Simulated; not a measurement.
# ThS, a composed functional: a self-consistent calculation at fixed positions

Program: an electronic-structure code (development build), plane waves with its own PAW datasets. The cell is a known structure type with other elements put in, then strained and with its atoms displaced. It was generated, and needn't be a real material.

## Input

Lengths are in Å, energies in eV and positions fractional. Keys for the starting density, mixing and convergence are left out.

```yaml
crystal:
  lattice:
    - [-0.008917, 2.792785, 2.784834]
    - [2.777756, -0.011773, 2.78769]
    - [2.771185, 2.78907, -0.005202]
  atoms:
    - { symbol: Th, position: [0.479971, 0.562913, 0.449526] }
    - { symbol: S, position: [0.90315, 0.079017, 0.064547] }
kpoints:
  mp_grid: { grid: [6, 6, 6], shift: [0.5, 0.5, 0.0] }
magnetization:
  spin_polarized: false
scf:
  occupations: { method: fermi_dirac, width: 0.0445 }
  lower_state_search: "off"
hamiltonian:
  pseudopotentials: { kind: paw }
  xc: { exchange: r2scan, correlation: pbesol }
basis:
  ecutwfc: 500
```

## Result

- Free energy: -14171.9990 eV per cell, -7085.9995 eV per atom (its zero depends on the PAW datasets)
- Energy extrapolated to zero smearing: -14171.9950 eV per cell
- Valence electrons: 18
- k-points at the start of the run: 108
- Spin: not polarised

Electrons near each atom are the smooth valence density's integral over a sphere (radii in Å: Th 1.40, S 1.32). The spheres may overlap, only waves up to 11 Å⁻¹ are summed, and the values aren't ionic charges.

| Atom | Electrons |
|---|---|
| Th 1 | 8.80 |
| S 2 | 5.89 |

Long-wave Fourier components of the smooth valence density, as its integral over the cell times exp(-iG·r), in electrons:

| h k l | d, Å | Re | Im |
|---|---|---|---|
| 0 1 0 | 3.228 | -1.43 | 0.26 |
| 1 0 0 | 3.223 | -1.93 | 1.21 |
| 0 0 1 | 3.217 | -1.43 | -2.61 |
| 1 1 1 | 3.209 | -1.51 | -1.11 |
| 1 0 1 | 2.797 | 5.26 | 1.88 |
| 1 1 0 | 2.789 | 5.47 | -0.60 |
| 0 1 1 | 2.779 | 4.61 | -2.06 |
| 0 1 -1 | 1.978 | 1.56 | -0.69 |
| 1 -1 0 | 1.977 | 1.14 | 1.19 |
| 2 1 1 | 1.972 | 1.69 | 0.42 |
| 1 0 -1 | 1.969 | 1.29 | 0.53 |
| 1 2 1 | 1.968 | 1.36 | -0.86 |
| 1 1 2 | 1.966 | 1.44 | -0.21 |
| 2 0 1 | 1.687 | -0.08 | 0.08 |

This state isn't known to be the ground state.
